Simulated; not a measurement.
# Sr2CuO6Mo, revPBE: a self-consistent calculation at fixed positions

Program: an electronic-structure code (development build), plane waves with its own PAW datasets. The cell is a known structure type with other elements put in, then strained and with its atoms displaced. It was generated, and needn't be a real material.

## Input

Lengths are in Å, energies in eV and positions fractional. Keys for the starting density, mixing and convergence are left out.

```yaml
crystal:
  lattice:
    - [-0.014282, 5.437078, -0.086186]
    - [5.441583, -0.014282, 0.017858]
    - [2.69981, 2.778197, -4.211876]
  atoms:
    - { symbol: Sr, position: [0.73187, 0.33857, 0.456047] }
    - { symbol: Sr, position: [0.279049, 0.736378, 0.486311] }
    - { symbol: Cu, position: [0.019443, 0.007443, 0.943908] }
    - { symbol: O, position: [0.274565, 0.278537, 0.439469] }
    - { symbol: O, position: [0.678634, 0.688121, 0.576972] }
    - { symbol: Mo, position: [0.498788, 0.495612, 0.018336] }
    - { symbol: O, position: [0.181004, 0.251348, 0.032999] }
    - { symbol: O, position: [0.282734, 0.803189, 0.030324] }
    - { symbol: O, position: [0.769731, 0.679076, 0.994957] }
    - { symbol: O, position: [0.730392, 0.209493, 0.934779] }
kpoints:
  mp_grid: { grid: [4, 4, 4], shift: [0.5, 0.0, 0.0] }
magnetization:
  spin_polarized: false
scf:
  occupations: { method: fermi_dirac }
  lower_state_search: "off"
hamiltonian:
  pseudopotentials: { kind: paw }
  xc: revpbe
basis:
  ecutwfc: 420
```

## Result

- Free energy: -22103.7537 eV per cell, -2210.3754 eV per atom (its zero depends on the PAW datasets)
- Energy extrapolated to zero smearing: -22103.7069 eV per cell
- Valence electrons: 89
- k-points at the start of the run: 32
- Spin: not polarised

Electrons near each atom are the smooth valence density's integral over a sphere (radii in Å: Sr 1.40, Cu 1.40, O 0.95, Mo 1.40). The spheres may overlap, only waves up to 11 Å⁻¹ are summed, and the values aren't ionic charges.

| Atom | Electrons |
|---|---|
| Sr 1 | 8.23 |
| Sr 2 | 8.09 |
| Cu 3 | 19.09 |
| O 4 | 5.85 |
| O 5 | 5.78 |
| Mo 6 | 14.32 |
| O 7 | 5.64 |
| O 8 | 5.68 |
| O 9 | 5.93 |
| O 10 | 5.67 |

Long-wave Fourier components of the smooth valence density, as its integral over the cell times exp(-iG·r), in electrons:

| h k l | d, Å | Re | Im |
|---|---|---|---|
| 1 0 1 | 4.623 | 4.66 | 4.80 |
| 0 1 0 | 4.573 | -0.10 | -1.11 |
| 0 1 1 | 4.546 | 9.52 | 5.40 |
| 1 0 0 | 4.491 | 2.25 | -1.94 |
| 0 0 1 | 4.176 | 23.3 | 2.84 |
| 1 -1 0 | 3.855 | 23.5 | -3.59 |
| 1 1 1 | 3.836 | 20.4 | 2.56 |
| 1 -1 1 | 2.872 | 18.9 | 3.63 |
| 1 1 2 | 2.850 | 15.3 | 4.30 |
| 1 1 0 | 2.800 | 21.7 | -9.93 |
| 1 -1 -1 | 2.795 | 19.0 | -4.63 |
| 0 2 1 | 2.721 | 23.2 | -0.15 |
| 2 0 1 | 2.717 | 21.9 | 1.78 |
| 1 0 2 | 2.510 | 1.95 | 7.17 |

This state isn't known to be the ground state.
